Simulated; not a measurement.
# YB2Ru3, r2SCAN: a self-consistent calculation at fixed positions

Program: an electronic-structure code (development build), plane waves with its own PAW datasets. The cell is a known structure type with other elements put in, at an estimated volume. It was generated, and needn't be a real material.

## Input

Lengths are in Å, energies in eV and positions fractional. Keys for the starting density, mixing and convergence are left out.

```yaml
crystal:
  lattice:
    - [5.472152, 0.0, 0.0]
    - [-2.736076, 4.739024, 0.0]
    - [0.0, 0.0, 2.97421]
  atoms:
    - { symbol: "Y", position: [0.0, 0.0, 0.0] }
    - { symbol: B, position: [0.3333, 0.6667, 0.0] }
    - { symbol: B, position: [0.6666, 0.3333, 0.0] }
    - { symbol: Ru, position: [0.5, 0.0, 0.5] }
    - { symbol: Ru, position: [0.5, 0.5, 0.5] }
    - { symbol: Ru, position: [0.0, 0.5, 0.5] }
kpoints:
  mp_grid: { grid: [4, 4, 6], shift: [0.0, 0.0, 0.5] }
magnetization:
  spin_polarized: false
scf:
  occupations: { method: fermi_dirac }
  lower_state_search: "off"
hamiltonian:
  pseudopotentials: { kind: paw }
  xc: r2scan
basis:
  ecutwfc: 500
```

## Result

- Free energy: -21847.9837 eV per cell, -3641.3306 eV per atom (its zero depends on the PAW datasets)
- Energy extrapolated to zero smearing: -21847.9177 eV per cell
- Valence electrons: 65
- k-points at the start of the run: 21
- Spin: not polarised

Electrons near each atom are the smooth valence density's integral over a sphere (radii in Å: Y 1.40, B 1.15, Ru 1.40). The spheres may overlap, only waves up to 11 Å⁻¹ are summed, and the values aren't ionic charges.

| Atom | Electrons |
|---|---|
| Y 1 | 8.98 |
| B 2 | 3.24 |
| B 3 | 3.24 |
| Ru 4 | 15.60 |
| Ru 5 | 15.60 |
| Ru 6 | 15.60 |

Long-wave Fourier components of the smooth valence density, as its integral over the cell times exp(-iG·r), in electrons:

| h k l | d, Å | Re | Im |
|---|---|---|---|
| 0 1 0 | 4.739 | -7.29 | 0.00 |
| 1 0 0 | 4.739 | -7.29 | 0.00 |
| 1 -1 0 | 4.739 | -7.29 | 0.00 |
| 0 0 1 | 2.974 | -20.8 | 0.00 |
| 1 1 0 | 2.736 | -1.99 | 0.00 |
| 1 -2 0 | 2.736 | -1.99 | 0.00 |
| 2 -1 0 | 2.736 | -1.99 | 0.00 |
| 0 1 1 | 2.519 | 11.2 | 0.00 |
| 0 1 -1 | 2.519 | 11.2 | 0.00 |
| 1 0 1 | 2.519 | 11.2 | 0.00 |
| 1 0 -1 | 2.519 | 11.2 | 0.00 |
| 1 -1 1 | 2.519 | 11.2 | 0.00 |
| 1 -1 -1 | 2.519 | 11.2 | 0.00 |
| 0 2 0 | 2.369 | 25.1 | 0.00 |

This state isn't known to be the ground state.
